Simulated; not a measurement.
# KEuS2, PBE: a self-consistent calculation at fixed positions

Program: an electronic-structure code (development build), plane waves with its own PAW datasets. The cell is a known structure type with other elements put in, then strained and with its atoms displaced. It was generated, and needn't be a real material.

## Input

Lengths are in Å, energies in eV and positions fractional. Keys for the starting density, mixing and convergence are left out.

```yaml
crystal:
  lattice:
    - [2.065913, 3.592324, -0.000748]
    - [-2.062083, 3.590113, -0.001422]
    - [-2.06212, 1.193658, 7.609439]
  atoms:
    - { symbol: K, position: [0.644474, 0.862104, 0.534366] }
    - { symbol: Eu, position: [0.058671, 0.965562, 0.997759] }
    - { symbol: S, position: [0.325055, 0.513124, 0.811599] }
    - { symbol: S, position: [0.758507, 0.456247, 0.177243] }
kpoints:
  mp_grid: { grid: [5, 5, 3], shift: [0.5, 0.0, 0.5] }
magnetization:
  spin_polarized: false
scf:
  occupations: { method: fermi_dirac }
  lower_state_search: "off"
hamiltonian:
  pseudopotentials: { kind: paw }
  xc: pbe
basis:
  ecutwfc: 420
```

## Result

- Free energy: -12108.2396 eV per cell, -3027.0599 eV per atom (its zero depends on the PAW datasets)
- Energy extrapolated to zero smearing: -12107.8410 eV per cell
- Valence electrons: 38
- k-points at the start of the run: 38
- Spin: not polarised

Electrons near each atom are the smooth valence density's integral over a sphere (radii in Å: K 1.40, Eu 1.40, S 1.32). The spheres may overlap, only waves up to 11 Å⁻¹ are summed, and the values aren't ionic charges.

| Atom | Electrons |
|---|---|
| K 1 | 7.84 |
| Eu 2 | 14.83 |
| S 3 | 5.42 |
| S 4 | 5.37 |

Long-wave Fourier components of the smooth valence density, as its integral over the cell times exp(-iG·r), in electrons:

| h k l | d, Å | Re | Im |
|---|---|---|---|
| 0 0 1 | 7.610 | 11.9 | 2.06 |
| 0 0 2 | 3.805 | 11.9 | -2.55 |
| 1 1 0 | 3.548 | 7.68 | -1.85 |
| 1 0 0 | 3.537 | 5.25 | 0.97 |
| 0 1 1 | 3.534 | 2.11 | -1.53 |
| 1 1 1 | 3.425 | 11.5 | -2.30 |
| 1 0 -1 | 3.417 | 8.08 | -5.71 |
| 0 1 0 | 3.414 | 7.62 | 5.99 |
| 1 1 -1 | 3.040 | 20.1 | -1.87 |
| 1 0 1 | 3.033 | 15.7 | -8.96 |
| 0 1 2 | 3.030 | 16.8 | 4.97 |
| 1 1 2 | 2.822 | 0.31 | 1.45 |
| 1 0 -2 | 2.818 | 1.49 | -0.39 |
| 0 1 -1 | 2.817 | 5.53 | -2.44 |

This state isn't known to be the ground state.
